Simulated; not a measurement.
# Cu2Al4S8, PBE: a self-consistent calculation at fixed positions

Program: an electronic-structure code (development build), plane waves with its own PAW datasets. The cell is a known structure type with other elements put in, then strained and with its atoms displaced. It was generated, and needn't be a real material.

## Input

Lengths are in Å, energies in eV and positions fractional. Keys for the starting density, mixing and convergence are left out.

```yaml
crystal:
  lattice:
    - [-0.004656, 4.871703, 4.863991]
    - [4.859304, -0.001445, 4.860779]
    - [4.858024, 4.867212, -0.000166]
  atoms:
    - { symbol: Cu, position: [0.983492, 0.004554, 0.006814] }
    - { symbol: Cu, position: [0.247946, 0.239245, 0.267954] }
    - { symbol: Al, position: [0.624158, 0.618654, 0.615586] }
    - { symbol: Al, position: [0.109519, 0.607112, 0.629856] }
    - { symbol: Al, position: [0.625869, 0.597937, 0.108844] }
    - { symbol: Al, position: [0.628046, 0.124633, 0.621047] }
    - { symbol: S, position: [0.375232, 0.390227, 0.378331] }
    - { symbol: S, position: [0.427607, 0.862576, 0.848432] }
    - { symbol: S, position: [0.376396, 0.389481, 0.861496] }
    - { symbol: S, position: [0.85864, 0.417595, 0.860901] }
    - { symbol: S, position: [0.829007, 0.404991, 0.37782] }
    - { symbol: S, position: [0.862995, 0.856556, 0.88037] }
    - { symbol: S, position: [0.377485, 0.84365, 0.380282] }
    - { symbol: S, position: [0.858419, 0.874346, 0.407717] }
kpoints:
  mp_grid: { grid: [3, 3, 3], shift: [0.5, 0.0, 0.5] }
magnetization:
  spin_polarized: false
scf:
  occupations: { method: fermi_dirac }
  lower_state_search: "off"
hamiltonian:
  pseudopotentials: { kind: paw }
  xc: pbe
basis:
  ecutwfc: 420
```

## Result

- Free energy: -22626.4918 eV per cell, -1616.1780 eV per atom (its zero depends on the PAW datasets)
- Energy extrapolated to zero smearing: -22626.3607 eV per cell
- Valence electrons: 98
- k-points at the start of the run: 14
- Spin: not polarised

Electrons near each atom are the smooth valence density's integral over a sphere (radii in Å: Cu 1.40, Al 1.40, S 1.32). The spheres may overlap, only waves up to 11 Å⁻¹ are summed, and the values aren't ionic charges.

| Atom | Electrons |
|---|---|
| Cu 1 | 18.63 |
| Cu 2 | 18.79 |
| Al 3 | 2.75 |
| Al 4 | 2.70 |
| Al 5 | 2.93 |
| Al 6 | 2.61 |
| S 7 | 5.64 |
| S 8 | 5.58 |
| S 9 | 5.49 |
| S 10 | 5.75 |
| S 11 | 5.60 |
| S 12 | 5.50 |
| S 13 | 5.48 |
| S 14 | 5.60 |

Long-wave Fourier components of the smooth valence density, as its integral over the cell times exp(-iG·r), in electrons:

| h k l | d, Å | Re | Im |
|---|---|---|---|
| 1 0 0 | 5.622 | 12.0 | -9.74 |
| 0 1 0 | 5.617 | 12.2 | -12.0 |
| 0 0 1 | 5.615 | 10.9 | -13.4 |
| 1 1 1 | 5.615 | 13.3 | 12.4 |
| 1 0 1 | 4.870 | -0.45 | 2.86 |
| 1 1 0 | 4.862 | -1.00 | 0.04 |
| 0 1 1 | 4.861 | -1.21 | -0.54 |
| 1 -1 0 | 3.443 | 31.4 | 1.10 |
| 2 1 1 | 3.442 | 31.1 | 1.89 |
| 0 1 -1 | 3.440 | 30.7 | 2.74 |
| 1 0 -1 | 3.439 | 31.1 | 4.48 |
| 1 1 2 | 3.438 | 30.7 | -1.02 |
| 1 2 1 | 3.437 | 31.1 | -0.12 |
| 2 0 1 | 2.938 | 16.8 | 18.1 |

This state isn't known to be the ground state.
